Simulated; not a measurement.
# O4Au2Na2, HSE06: a self-consistent calculation at fixed positions

Program: an electronic-structure code (development build), plane waves with its own PAW datasets. The cell is a known structure type with other elements put in, then strained and with its atoms displaced. It was generated, and needn't be a real material.

## Input

Lengths are in Å, energies in eV and positions fractional. Keys for the starting density, mixing and convergence are left out.

```yaml
crystal:
  lattice:
    - [2.943928, 0.024946, 0.003022]
    - [-1.45036, 2.621457, -0.013201]
    - [0.012942, -0.057802, 12.724993]
  atoms:
    - { symbol: O, position: [0.319737, 0.643158, 0.078018] }
    - { symbol: O, position: [0.640006, 0.321675, 0.573102] }
    - { symbol: O, position: [0.349871, 0.641929, 0.425496] }
    - { symbol: O, position: [0.662824, 0.328178, 0.921235] }
    - { symbol: Au, position: [0.330714, 0.699425, 0.247279] }
    - { symbol: Au, position: [0.674916, 0.340266, 0.754894] }
    - { symbol: Na, position: [0.983847, 0.999271, 0.002519] }
    - { symbol: Na, position: [0.000447, 0.994456, 0.498362] }
kpoints:
  mp_grid: { grid: [4, 4, 1], shift: [0, 0, 0] }
magnetization:
  spin_polarized: false
scf:
  occupations: { method: methfessel_paxton, width: 0.1122 }
hamiltonian:
  pseudopotentials: { kind: paw }
  xc: hse06
basis:
  ecutwfc: 420
```

## Result

The hybrid ran on the mesh above. Its free energy and density were then corrected to a 7×7×2 mesh, by adding the change that a PBE run showed between the two meshes.

- Free energy: -31529.7049 eV per cell, -3941.2131 eV per atom (its zero depends on the PAW datasets)
- Valence electrons: 80
- k-points at the start of the run: 10
- Spin: not polarised

Electrons near each atom are the smooth valence density's integral over a sphere (radii in Å: O 0.95, Au 1.40, Na 1.40). The spheres may overlap, only waves up to 11 Å⁻¹ are summed, and the values aren't ionic charges.

| Atom | Electrons |
|---|---|
| O 1 | 5.49 |
| O 2 | 5.43 |
| O 3 | 5.45 |
| O 4 | 5.48 |
| Au 5 | 17.60 |
| Au 6 | 17.61 |
| Na 7 | 9.77 |
| Na 8 | 9.98 |

Long-wave Fourier components of the smooth valence density, as its integral over the cell times exp(-iG·r), in electrons:

| h k l | d, Å | Re | Im |
|---|---|---|---|
| 0 0 1 | 12.725 | 0.72 | -0.26 |
| 0 0 2 | 6.362 | -3.83 | 0.45 |
| 0 0 3 | 4.242 | -2.98 | -0.57 |
| 0 0 4 | 3.181 | 31.8 | -0.88 |
| 0 1 0 | 2.634 | -4.59 | 0.44 |
| 1 0 0 | 2.588 | -5.40 | 0.38 |
| 0 1 -1 | 2.583 | -24.2 | 1.61 |
| 0 1 1 | 2.574 | 23.6 | -1.95 |
| 1 -1 0 | 2.551 | -5.67 | -0.52 |
| 0 0 5 | 2.545 | 1.54 | -0.85 |
| 1 0 -1 | 2.537 | 23.9 | 0.80 |
| 1 0 1 | 2.535 | -22.4 | 0.62 |
| 1 -1 1 | 2.505 | 20.7 | 1.77 |
| 1 -1 -1 | 2.499 | -22.9 | -0.47 |

This state isn't known to be the ground state.
